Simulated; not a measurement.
# As8Pr4Ag4, a composed functional: a self-consistent calculation at fixed positions

Program: an electronic-structure code (development build), plane waves with its own PAW datasets. The cell matches entry 7209313 of the Crystallography Open Database, at 0.994 times its volume per atom.

## Input

Lengths are in Å, energies in eV and positions fractional. Keys for the starting density, mixing and convergence are left out.

```yaml
crystal:
  lattice:
    - [21.029793, 0.0, 0.0]
    - [0.0, 4.008365, 0.0]
    - [0.0, 0.0, 4.069738]
  atoms:
    - { symbol: As, position: [0.00161, 0.25, 0.2016] }
    - { symbol: As, position: [0.49839, 0.75, 0.7016] }
    - { symbol: As, position: [0.50161, 0.25, 0.2984] }
    - { symbol: As, position: [0.99839, 0.75, 0.7984] }
    - { symbol: Pr, position: [0.11571, 0.25, 0.7253] }
    - { symbol: Pr, position: [0.38429, 0.75, 0.2253] }
    - { symbol: Pr, position: [0.61571, 0.25, 0.7747] }
    - { symbol: Pr, position: [0.88429, 0.75, 0.2747] }
    - { symbol: Ag, position: [0.25021, 0.25, 0.2244] }
    - { symbol: Ag, position: [0.24979, 0.75, 0.7244] }
    - { symbol: Ag, position: [0.75021, 0.25, 0.2756] }
    - { symbol: Ag, position: [0.74979, 0.75, 0.7756] }
    - { symbol: As, position: [0.33884, 0.25, 0.7247] }
    - { symbol: As, position: [0.16116, 0.75, 0.2247] }
    - { symbol: As, position: [0.83884, 0.25, 0.7753] }
    - { symbol: As, position: [0.66116, 0.75, 0.2753] }
kpoints:
  mp_grid: { grid: [1, 5, 5], shift: [0.5, 0.5, 0.5] }
magnetization:
  spin_polarized: false
scf:
  occupations: { method: cold, width: 0.236 }
hamiltonian:
  pseudopotentials: { kind: paw }
  xc: { exchange: r2scan, correlation: pbe }
basis:
  ecutwfc: 500
```

## Result

- Free energy: -97126.5927 eV per cell, -6070.4120 eV per atom (its zero depends on the PAW datasets)
- Energy extrapolated to zero smearing: -97126.3697 eV per cell
- Valence electrons: 248
- k-points at the start of the run: 13 (the crystal's symmetry wasn't imposed)
- Spin: not polarised

Electrons near each atom are the smooth valence density's integral over a sphere (radii in Å: As 1.40, Pr 1.40, Ag 1.40). The spheres may overlap, only waves up to 11 Å⁻¹ are summed, and the values aren't ionic charges.

| Atom | Electrons |
|---|---|
| As 1 | 14.06 |
| As 2 | 14.06 |
| As 3 | 14.06 |
| As 4 | 14.06 |
| Pr 5 | 10.38 |
| Pr 6 | 10.38 |
| Pr 7 | 10.38 |
| Pr 8 | 10.38 |
| Ag 9 | 18.17 |
| Ag 10 | 18.17 |
| Ag 11 | 18.17 |
| Ag 12 | 18.17 |
| As 13 | 14.24 |
| As 14 | 14.24 |
| As 15 | 14.24 |
| As 16 | 14.24 |

Long-wave Fourier components of the smooth valence density, as its integral over the cell times exp(-iG·r), in electrons:

| h k l | d, Å | Re | Im |
|---|---|---|---|
| 2 0 0 | 10.515 | -35.2 | 0.00 |
| 4 0 0 | 5.257 | 48.5 | 0.00 |
| 1 0 1 | 3.996 | 14.5 | 0.00 |
| 1 0 -1 | 3.996 | 14.5 | 0.00 |
| 2 0 1 | 3.795 | -13.0 | 0.00 |
| 2 0 -1 | 3.795 | 13.0 | 0.00 |
| 2 1 0 | 3.745 | 11.8 | 0.00 |
| 2 -1 0 | 3.745 | -11.8 | 0.00 |
| 3 0 1 | 3.520 | 8.62 | 0.00 |
| 3 0 -1 | 3.520 | 8.62 | 0.00 |
| 6 0 0 | 3.505 | 22.1 | 0.00 |
| 4 0 1 | 3.218 | 36.6 | 0.00 |
| 4 0 -1 | 3.218 | -36.6 | 0.00 |
| 4 1 0 | 3.188 | -40.7 | 0.00 |

This state isn't known to be the ground state.
